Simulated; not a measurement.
# Ca4OSb2, r2SCAN: a self-consistent calculation at fixed positions

Program: an electronic-structure code (development build), plane waves with its own PAW datasets. The cell is a slab in vacuum. It was generated, and needn't be a real material.

## Input

Lengths are in Å, energies in eV and positions fractional. Keys for the starting density, mixing and convergence are left out.

```yaml
crystal:
  lattice:
    - [4.631478, 0.0, 0.0]
    - [2.309441, -8.453584, 0.0]
    - [0.0, 0.0, 20.79625114]
  atoms:
    - { symbol: Ca, position: [0.45775, 0.064284, 0.47431419] }
    - { symbol: Ca, position: [0.920813, 0.143995, 0.59127249] }
    - { symbol: Ca, position: [0.297821, 0.451226, 0.55252596] }
    - { symbol: Ca, position: [0.648607, 0.677934, 0.40872751] }
    - { symbol: O, position: [0.44971, 0.137294, 0.58926333] }
    - { symbol: Sb, position: [0.108579, 0.787965, 0.51178232] }
    - { symbol: Sb, position: [0.848456, 0.320574, 0.44997304] }
kpoints:
  mp_grid: { grid: [4, 2, 1], shift: [0.5, 0.0, 0.0] }
magnetization:
  spin_polarized: false
scf:
  occupations: { method: fermi_dirac, width: 0.0494 }
  lower_state_search: "off"
hamiltonian:
  pseudopotentials: { kind: paw }
  xc: r2scan
efield:
  axis: 3
  dipole_correction: true
basis:
  ecutwfc: 500
```

## Result

- Free energy: -20858.5438 eV per cell, -2979.7920 eV per atom (its zero depends on the PAW datasets)
- Energy extrapolated to zero smearing: -20858.5435 eV per cell
- Valence electrons: 76
- k-points at the start of the run: 4
- Spin: not polarised

Electrons near each atom are the smooth valence density's integral over a sphere (radii in Å: Ca 1.40, O 0.95, Sb 1.40). The spheres may overlap, only waves up to 11 Å⁻¹ are summed, and the values aren't ionic charges.

| Atom | Electrons |
|---|---|
| Ca 1 | 8.39 |
| Ca 2 | 8.48 |
| Ca 3 | 8.36 |
| Ca 4 | 8.33 |
| O 5 | 5.59 |
| Sb 6 | 13.17 |
| Sb 7 | 13.18 |

Long-wave Fourier components of the smooth valence density, as its integral over the cell times exp(-iG·r), in electrons:

| h k l | d, Å | Re | Im |
|---|---|---|---|
| 0 0 1 | 20.796 | -69.6 | 1.30 |
| 0 0 2 | 10.398 | 52.6 | -1.80 |
| 0 1 0 | 8.454 | 2.60 | -8.95 |
| 0 1 1 | 7.831 | 3.27 | 12.8 |
| 0 1 -1 | 7.831 | -7.92 | 2.17 |
| 0 0 3 | 6.932 | -30.8 | 1.02 |
| 0 1 2 | 6.559 | -6.44 | -11.8 |
| 0 1 -2 | 6.559 | 9.88 | 4.72 |
| 0 1 3 | 5.360 | 4.84 | 5.80 |
| 0 1 -3 | 5.360 | -7.32 | -9.28 |
| 0 0 4 | 5.199 | 10.4 | 0.97 |
| 1 0 0 | 4.468 | 3.52 | 0.81 |
| 1 1 0 | 4.466 | 6.33 | -1.18 |
| 0 1 4 | 4.429 | 1.63 | 3.40 |

This state isn't known to be the ground state.
